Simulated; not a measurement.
# P2In2, a composed functional: a self-consistent calculation at fixed positions

Program: an electronic-structure code (development build), plane waves with its own PAW datasets. The cell is strained, with displaced atoms. It was generated, and needn't be a real material.

## Input

Lengths are in Å, energies in eV and positions fractional. Keys for the starting density, mixing and convergence are left out.

```yaml
crystal:
  lattice:
    - [-2.917468, 5.818119, 3.0384]
    - [3.047336, 0.084373, 2.999522]
    - [3.055176, 2.939647, 0.076533]
  atoms:
    - { symbol: P, position: [0.114466, 0.382803, 0.256131] }
    - { symbol: P, position: [0.617108, 0.87288, 0.252571] }
    - { symbol: In, position: [0.993381, 0.99419, 0.005148] }
    - { symbol: In, position: [0.50047, 0.494616, 0.017023] }
kpoints:
  mp_grid: { grid: [2, 3, 3], shift: [0, 0, 0] }
magnetization:
  spin_polarized: false
scf:
  occupations: { method: methfessel_paxton, width: 0.0104 }
hamiltonian:
  pseudopotentials: { kind: paw }
  xc: { exchange: pbesol, correlation: pbesol, exx: { coeff: 0.16 } }
basis:
  ecutwfc: 420
```

## Result

The hybrid ran on the mesh above. Its free energy and density were then corrected to a 3×5×5 mesh, by adding the change that a PBEsol run showed between the two meshes.

- Free energy: -12568.7022 eV per cell, -3142.1756 eV per atom (its zero depends on the PAW datasets)
- Valence electrons: 36
- k-points at the start of the run: 10
- Spin: not polarised

Electrons near each atom are the smooth valence density's integral over a sphere (radii in Å: P 1.39, In 1.40). The spheres may overlap, only waves up to 11 Å⁻¹ are summed, and the values aren't ionic charges.

| Atom | Electrons |
|---|---|
| P 1 | 4.52 |
| P 2 | 4.55 |
| In 3 | 11.55 |
| In 4 | 11.53 |

Long-wave Fourier components of the smooth valence density, as its integral over the cell times exp(-iG·r), in electrons:

| h k l | d, Å | Re | Im |
|---|---|---|---|
| 1 0 0 | 6.819 | 0.05 | 0.55 |
| 0 1 1 | 3.676 | 0.20 | 0.81 |
| 0 1 0 | 3.557 | -0.11 | 0.13 |
| 1 1 1 | 3.509 | 16.9 | 4.62 |
| 1 0 1 | 3.505 | 0.04 | 1.02 |
| 2 0 0 | 3.409 | 17.2 | -3.95 |
| 0 0 1 | 3.390 | 16.4 | -5.74 |
| 1 -1 0 | 3.376 | 16.2 | 4.29 |
| 1 -1 -1 | 3.018 | 11.5 | 0.43 |
| 1 1 0 | 2.969 | 11.5 | 0.69 |
| 2 0 1 | 2.901 | 11.4 | -0.73 |
| 2 1 1 | 2.758 | 0.04 | 1.11 |
| 1 0 -1 | 2.715 | -0.03 | -0.17 |
| 2 -1 0 | 2.678 | -0.11 | 0.67 |

This state isn't known to be the ground state.
